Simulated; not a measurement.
# Co3W3Cd3, a composed functional: a self-consistent calculation at fixed positions

Program: an electronic-structure code (development build), plane waves with its own PAW datasets. The cell is a known structure type with other elements put in, at an estimated volume. It was generated, and needn't be a real material.

## Input

Lengths are in Å, energies in eV and positions fractional. Keys for the starting density, mixing and convergence are left out.

```yaml
crystal:
  lattice:
    - [3.444542, 5.966117, 0.0]
    - [-3.444542, 5.966117, 0.0]
    - [0.0, 0.0, 3.559754]
  atoms:
    - { symbol: Co, position: [0.59347, 0.40653, 0.0] }
    - { symbol: Co, position: [0.40653, 0.0, 0.0] }
    - { symbol: Co, position: [0.0, 0.59347, 0.0] }
    - { symbol: W, position: [0.0, 0.0, 0.0] }
    - { symbol: W, position: [0.6667, 0.6666, 0.5] }
    - { symbol: W, position: [0.3333, 0.3334, 0.5] }
    - { symbol: Cd, position: [0.25365, 0.74635, 0.5] }
    - { symbol: Cd, position: [0.74635, 0.0, 0.5] }
    - { symbol: Cd, position: [0.0, 0.25365, 0.5] }
kpoints:
  mp_grid: { grid: [2, 2, 4], shift: [0, 0, 0] }
magnetization:
  spin_polarized: false
scf:
  occupations: { method: fermi_dirac }
hamiltonian:
  pseudopotentials: { kind: paw }
  xc:
    exchange: pbe
    correlation: pbe
    exx: { coeff: 0.412, omega: 0.221 }
basis:
  ecutwfc: 420
```

## Result

The hybrid ran on the mesh above. Its free energy and density were then corrected to a 3×3×5 mesh, by adding the change that a PBE run showed between the two meshes.

- Free energy: -71288.2135 eV per cell, -7920.9126 eV per atom (its zero depends on the PAW datasets)
- Valence electrons: 153
- k-points at the start of the run: 9
- Spin: not polarised

Electrons near each atom are the smooth valence density's integral over a sphere (radii in Å: Co 1.39, W 1.40, Cd 1.40). The spheres may overlap, only waves up to 11 Å⁻¹ are summed, and the values aren't ionic charges.

| Atom | Electrons |
|---|---|
| Co 1 | 16.59 |
| Co 2 | 16.59 |
| Co 3 | 16.59 |
| W 4 | 12.76 |
| W 5 | 12.21 |
| W 6 | 12.21 |
| Cd 7 | 19.31 |
| Cd 8 | 19.30 |
| Cd 9 | 19.31 |

Long-wave Fourier components of the smooth valence density, as its integral over the cell times exp(-iG·r), in electrons:

| h k l | d, Å | Re | Im |
|---|---|---|---|
| 0 1 0 | 5.966 | 6.68 | 0.00 |
| 1 0 0 | 5.966 | 6.70 | 0.00 |
| 1 1 0 | 5.966 | 6.70 | 0.00 |
| 0 0 1 | 3.560 | -12.2 | 0.00 |
| 1 2 0 | 3.445 | -7.45 | 2.36 |
| 1 -1 0 | 3.445 | -7.45 | 2.36 |
| 2 1 0 | 3.445 | -7.45 | -2.36 |
| 0 1 1 | 3.057 | -6.59 | 0.00 |
| 0 1 -1 | 3.057 | -6.59 | 0.00 |
| 1 0 1 | 3.057 | -6.60 | 0.00 |
| 1 0 -1 | 3.057 | -6.60 | 0.00 |
| 1 1 1 | 3.057 | -6.60 | 0.00 |
| 1 1 -1 | 3.057 | -6.60 | 0.00 |
| 0 2 0 | 2.983 | 9.09 | 0.00 |

This state isn't known to be the ground state.
